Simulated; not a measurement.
# La3CeSn2F4, revPBE: a self-consistent calculation at fixed positions

Program: an electronic-structure code (development build), plane waves with its own PAW datasets. The cell is a crystal's, with a point defect. It was generated, and needn't be a real material.

## Input

Lengths are in Å, energies in eV and positions fractional. Keys for the starting density, mixing and convergence are left out.

```yaml
crystal:
  lattice:
    - [0.033441, -0.00159, 6.14715]
    - [6.531259, -3.415569, 3.109706]
    - [6.506233, 3.431519, -3.039212]
  atoms:
    - { symbol: La, position: [0.36974, 0.00647, 0.682875] }
    - { symbol: Ce, position: [0.651081, 0.984039, 0.285967] }
    - { symbol: La, position: [0.196599, 0.709536, 0.012173] }
    - { symbol: La, position: [0.829361, 0.309983, 0.012766] }
    - { symbol: Sn, position: [0.294508, 0.473857, 0.502926] }
    - { symbol: Sn, position: [0.764388, 0.494002, 0.488595] }
    - { symbol: F, position: [0.32369, 0.769749, 0.436008] }
    - { symbol: F, position: [0.666926, 0.213366, 0.558354] }
    - { symbol: F, position: [0.271996, 0.374309, 0.81123] }
    - { symbol: F, position: [0.793861, 0.579405, 0.205436] }
kpoints:
  mp_grid: { grid: [4, 3, 3], shift: [0.0, 0.0, 0.5] }
magnetization:
  spin_polarized: false
scf:
  occupations: { method: fermi_dirac }
  lower_state_search: "off"
hamiltonian:
  pseudopotentials: { kind: paw }
  xc: revpbe
basis:
  ecutwfc: 420
```

## Result

- Free energy: -40651.6679 eV per cell, -4065.1668 eV per atom (its zero depends on the PAW datasets)
- Energy extrapolated to zero smearing: -40651.3302 eV per cell
- Valence electrons: 101
- k-points at the start of the run: 19
- Spin: not polarised

Electrons near each atom are the smooth valence density's integral over a sphere (radii in Å: La 1.40, Ce 1.40, Sn 1.40, F 0.96). The spheres may overlap, only waves up to 11 Å⁻¹ are summed, and the values aren't ionic charges.

| Atom | Electrons |
|---|---|
| La 1 | 8.17 |
| Ce 2 | 9.26 |
| La 3 | 8.17 |
| La 4 | 8.15 |
| Sn 5 | 12.23 |
| Sn 6 | 12.21 |
| F 7 | 6.64 |
| F 8 | 6.67 |
| F 9 | 6.63 |
| F 10 | 6.66 |

Long-wave Fourier components of the smooth valence density, as its integral over the cell times exp(-iG·r), in electrons:

| h k l | d, Å | Re | Im |
|---|---|---|---|
| 0 1 1 | 6.518 | 21.4 | 2.93 |
| 0 0 1 | 6.067 | -20.9 | -3.79 |
| 0 1 0 | 6.055 | -19.7 | -2.93 |
| 1 1 0 | 5.583 | 2.57 | 0.65 |
| 1 0 -1 | 5.537 | -3.19 | 2.32 |
| 1 1 -1 | 4.575 | 3.64 | -0.85 |
| 1 0 0 | 4.572 | -10.7 | 0.77 |
| 1 1 1 | 3.760 | -5.32 | -0.57 |
| 1 2 0 | 3.756 | 3.34 | 4.68 |
| 1 0 -2 | 3.733 | -4.32 | -1.72 |
| 1 -1 -1 | 3.726 | 0.64 | -3.11 |
| 0 1 2 | 3.673 | -26.0 | -4.02 |
| 0 2 1 | 3.665 | -26.2 | -4.41 |
| 1 2 1 | 3.567 | 2.15 | 3.12 |

This state isn't known to be the ground state.
